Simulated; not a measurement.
# Tm10, PBE: a self-consistent calculation at fixed positions

Program: an electronic-structure code (development build), plane waves with its own PAW datasets. The cell is a slab in vacuum. It was generated, and needn't be a real material.

## Input

Lengths are in Å, energies in eV and positions fractional. Keys for the starting density, mixing and convergence are left out.

```yaml
crystal:
  lattice:
    - [3.39455, 0.0, 0.0]
    - [-0.709615, 25.119382, 0.0]
    - [0.0, 0.0, 27.908827]
  atoms:
    - { symbol: Tm, position: [0.512457, 0.255389, 0.035063] }
    - { symbol: Tm, position: [0.92705, 0.252523, 0.141737] }
    - { symbol: Tm, position: [0.426051, 0.238329, 0.252207] }
    - { symbol: Tm, position: [0.815786, 0.240352, 0.365468] }
    - { symbol: Tm, position: [0.42098, 0.222262, 0.470879] }
    - { symbol: Tm, position: [0.971225, 0.745401, 0.066938] }
    - { symbol: Tm, position: [0.408172, 0.729857, 0.180309] }
    - { symbol: Tm, position: [0.894728, 0.733211, 0.306072] }
    - { symbol: Tm, position: [0.401373, 0.731939, 0.397349] }
    - { symbol: Tm, position: [0.916953, 0.725834, 0.505023] }
kpoints:
  mp_grid: { grid: [5, 1, 1], shift: [0.0, 0.5, 0.0] }
magnetization:
  spin_polarized: false
scf:
  occupations: { method: fermi_dirac }
  lower_state_search: "off"
hamiltonian:
  pseudopotentials: { kind: paw }
  xc: pbe
basis:
  ecutwfc: 420
```

## Result

- Free energy: -129102.7200 eV per cell, -12910.2720 eV per atom (its zero depends on the PAW datasets)
- Energy extrapolated to zero smearing: -129100.9002 eV per cell
- Valence electrons: 230
- k-points at the start of the run: 3
- Spin: not polarised

Electrons near each atom are the smooth valence density's integral over a sphere (radii in Å: Tm 1.40). The spheres may overlap, only waves up to 11 Å⁻¹ are summed, and the values aren't ionic charges.

| Atom | Electrons |
|---|---|
| Tm 1 | 20.85 |
| Tm 2 | 20.87 |
| Tm 3 | 20.85 |
| Tm 4 | 20.87 |
| Tm 5 | 20.86 |
| Tm 6 | 20.84 |
| Tm 7 | 20.82 |
| Tm 8 | 20.92 |
| Tm 9 | 20.95 |
| Tm 10 | 20.84 |

Long-wave Fourier components of the smooth valence density, as its integral over the cell times exp(-iG·r), in electrons:

| h k l | d, Å | Re | Im |
|---|---|---|---|
| 0 0 1 | 27.909 | -19.7 | -131 |
| 0 1 0 | 25.119 | -6.10 | -0.27 |
| 0 1 1 | 18.671 | -3.84 | -13.5 |
| 0 1 -1 | 18.671 | 1.28 | -20.7 |
| 0 0 2 | 13.954 | 23.5 | 0.19 |
| 0 2 0 | 12.560 | -219 | -34.6 |
| 0 1 2 | 12.198 | -1.16 | 3.16 |
| 0 1 -2 | 12.198 | 1.75 | -1.52 |
| 0 2 1 | 11.453 | -1.98 | 146 |
| 0 2 -1 | 11.453 | 35.0 | -106 |
| 0 2 2 | 9.335 | -12.6 | -3.35 |
| 0 2 -2 | 9.335 | -30.3 | -4.63 |
| 0 0 3 | 9.303 | -11.4 | -48.4 |
| 0 1 3 | 8.724 | -1.77 | -7.09 |

This state isn't known to be the ground state.
